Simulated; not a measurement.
# Si4Ir4Tb2, PBE: a self-consistent calculation at fixed positions

Program: an electronic-structure code (development build), plane waves with its own PAW datasets. The cell is a crystal's, with a point defect. It was generated, and needn't be a real material.

## Input

Lengths are in Å, energies in eV and positions fractional. Keys for the starting density, mixing and convergence are left out.

```yaml
crystal:
  lattice:
    - [-2.05788, 2.058885, 5.065056]
    - [4.116368, 0.00021, 0.000162]
    - [0.000419, 8.234615, 0.000547]
  atoms:
    - { symbol: Si, position: [0.735752, 0.355567, 0.307053] }
    - { symbol: Ir, position: [0.716202, 0.35581, 0.820958] }
    - { symbol: Si, position: [0.239085, 0.620077, 0.188536] }
    - { symbol: Si, position: [0.255263, 0.598044, 0.685539] }
    - { symbol: Si, position: [0.50786, 0.215077, 0.638786] }
    - { symbol: Ir, position: [0.488472, 0.242827, 0.123836] }
    - { symbol: Ir, position: [0.505926, 0.751216, 0.883817] }
    - { symbol: Ir, position: [0.550781, 0.784, 0.344359] }
    - { symbol: Tb, position: [0.974605, 0.979258, 0.003273] }
    - { symbol: Tb, position: [0.996228, 0.985252, 0.514731] }
kpoints:
  mp_grid: { grid: [4, 5, 3], shift: [0.0, 0.5, 0.5] }
magnetization:
  spin_polarized: false
scf:
  occupations: { method: fermi_dirac, width: 0.0516 }
  lower_state_search: "off"
hamiltonian:
  pseudopotentials: { kind: paw }
  xc: pbe
basis:
  ecutwfc: 420
```

## Result

- Free energy: -70165.4724 eV per cell, -7016.5472 eV per atom (its zero depends on the PAW datasets)
- Energy extrapolated to zero smearing: -70165.1302 eV per cell
- Valence electrons: 122
- k-points at the start of the run: 31
- Spin: not polarised

Electrons near each atom are the smooth valence density's integral over a sphere (radii in Å: Si 1.40, Ir 1.40, Tb 1.40). The spheres may overlap, only waves up to 11 Å⁻¹ are summed, and the values aren't ionic charges.

| Atom | Electrons |
|---|---|
| Si 1 | 4.21 |
| Ir 2 | 16.80 |
| Si 3 | 3.90 |
| Si 4 | 3.53 |
| Si 5 | 3.84 |
| Ir 6 | 16.43 |
| Ir 7 | 16.55 |
| Ir 8 | 16.32 |
| Tb 9 | 16.92 |
| Tb 10 | 16.85 |

Long-wave Fourier components of the smooth valence density, as the integral over the cell of the density times exp(-iG·r), in electrons:

| h k l | d, Å | Re | Im |
|---|---|---|---|
| 0 0 1 | 7.628 | 17.4 | 1.20 |
| 1 0 1 | 5.222 | -20.0 | 12.3 |
| 1 0 0 | 5.065 | -15.8 | 17.9 |
| 1 0 2 | 3.814 | 14.1 | -19.2 |
| 0 0 2 | 3.814 | 12.1 | 14.2 |
| 0 1 0 | 3.814 | 19.4 | 4.49 |
| 1 -1 0 | 3.813 | 17.4 | 2.01 |
| 1 0 -1 | 3.635 | -4.12 | -3.36 |
| 0 1 1 | 3.623 | -1.92 | -14.7 |
| 1 -1 1 | 3.623 | -0.91 | -13.1 |
| 1 -1 -1 | 3.233 | -4.21 | -1.50 |
| 0 1 -1 | 3.233 | -5.26 | -0.98 |
| 0 1 2 | 2.911 | 5.35 | -0.54 |
| 1 -1 2 | 2.911 | 5.46 | -4.48 |

This state isn't known to be the ground state. Spin polarisation was switched off, and a magnetic state may lie much lower.
